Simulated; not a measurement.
# Y3Ge3Mg3, PBEsol: a self-consistent calculation at fixed positions

Program: an electronic-structure code (development build), plane waves with its own PAW datasets. The cell is a known structure type with other elements put in, then strained and with its atoms displaced. It was generated, and needn't be a real material.

## Input

Lengths are in Å, energies in eV and positions fractional. Keys for the starting density, mixing and convergence are left out.

```yaml
crystal:
  lattice:
    - [3.621169, 6.380228, 0.035879]
    - [-3.680991, 6.414766, -0.011867]
    - [0.029036, 0.008431, 4.480223]
  atoms:
    - { symbol: "Y", position: [0.600185, 0.426553, 0.494613] }
    - { symbol: "Y", position: [0.41822, 0.043815, 0.452322] }
    - { symbol: "Y", position: [0.960042, 0.599175, 0.521174] }
    - { symbol: Ge, position: [0.339629, 0.318474, 0.97941] }
    - { symbol: Ge, position: [0.657571, 0.631957, 0.902546] }
    - { symbol: Ge, position: [0.03784, 0.991279, 0.459955] }
    - { symbol: Mg, position: [0.313539, 0.706505, 0.045708] }
    - { symbol: Mg, position: [0.768293, 0.98948, 0.018101] }
    - { symbol: Mg, position: [0.007877, 0.253015, 0.014341] }
kpoints:
  mp_grid: { grid: [3, 3, 4], shift: [0.5, 0.0, 0.5] }
magnetization:
  spin_polarized: false
scf:
  occupations: { method: fermi_dirac }
  lower_state_search: "off"
hamiltonian:
  pseudopotentials: { kind: paw }
  xc: pbesol
basis:
  ecutwfc: 420
```

## Result

- Free energy: -29885.2493 eV per cell, -3320.5833 eV per atom (its zero depends on the PAW datasets)
- Energy extrapolated to zero smearing: -29885.1295 eV per cell
- Valence electrons: 105
- k-points at the start of the run: 18
- Spin: not polarised

Electrons near each atom are the smooth valence density's integral over a sphere (radii in Å: Y 1.40, Ge 1.40, Mg 1.40). The spheres may overlap, only waves up to 11 Å⁻¹ are summed, and the values aren't ionic charges.

| Atom | Electrons |
|---|---|
| Y 1 | 8.99 |
| Y 2 | 8.88 |
| Y 3 | 8.88 |
| Ge 4 | 13.00 |
| Ge 5 | 13.21 |
| Ge 6 | 12.86 |
| Mg 7 | 9.09 |
| Mg 8 | 8.92 |
| Mg 9 | 9.02 |

Long-wave Fourier components of the smooth valence density, as its integral over the cell times exp(-iG·r), in electrons:

| h k l | d, Å | Re | Im |
|---|---|---|---|
| 1 1 0 | 6.397 | 2.90 | -5.51 |
| 0 1 0 | 6.367 | -1.57 | -2.45 |
| 1 0 0 | 6.316 | -1.31 | 0.21 |
| 0 0 1 | 4.480 | 12.1 | -0.19 |
| 1 2 0 | 3.698 | 12.9 | 14.4 |
| 0 1 -1 | 3.680 | -7.52 | 7.11 |
| 1 0 1 | 3.677 | -17.6 | -5.25 |
| 1 1 1 | 3.676 | -2.01 | -4.68 |
| 2 1 0 | 3.668 | 12.4 | -3.99 |
| 1 1 -1 | 3.663 | -9.03 | 7.85 |
| 1 -1 0 | 3.651 | 21.7 | -1.40 |
| 0 1 1 | 3.648 | -13.2 | -13.1 |
| 1 0 -1 | 3.631 | -3.81 | 2.93 |
| 2 2 0 | 3.199 | 3.33 | -11.3 |

This state isn't known to be the ground state.
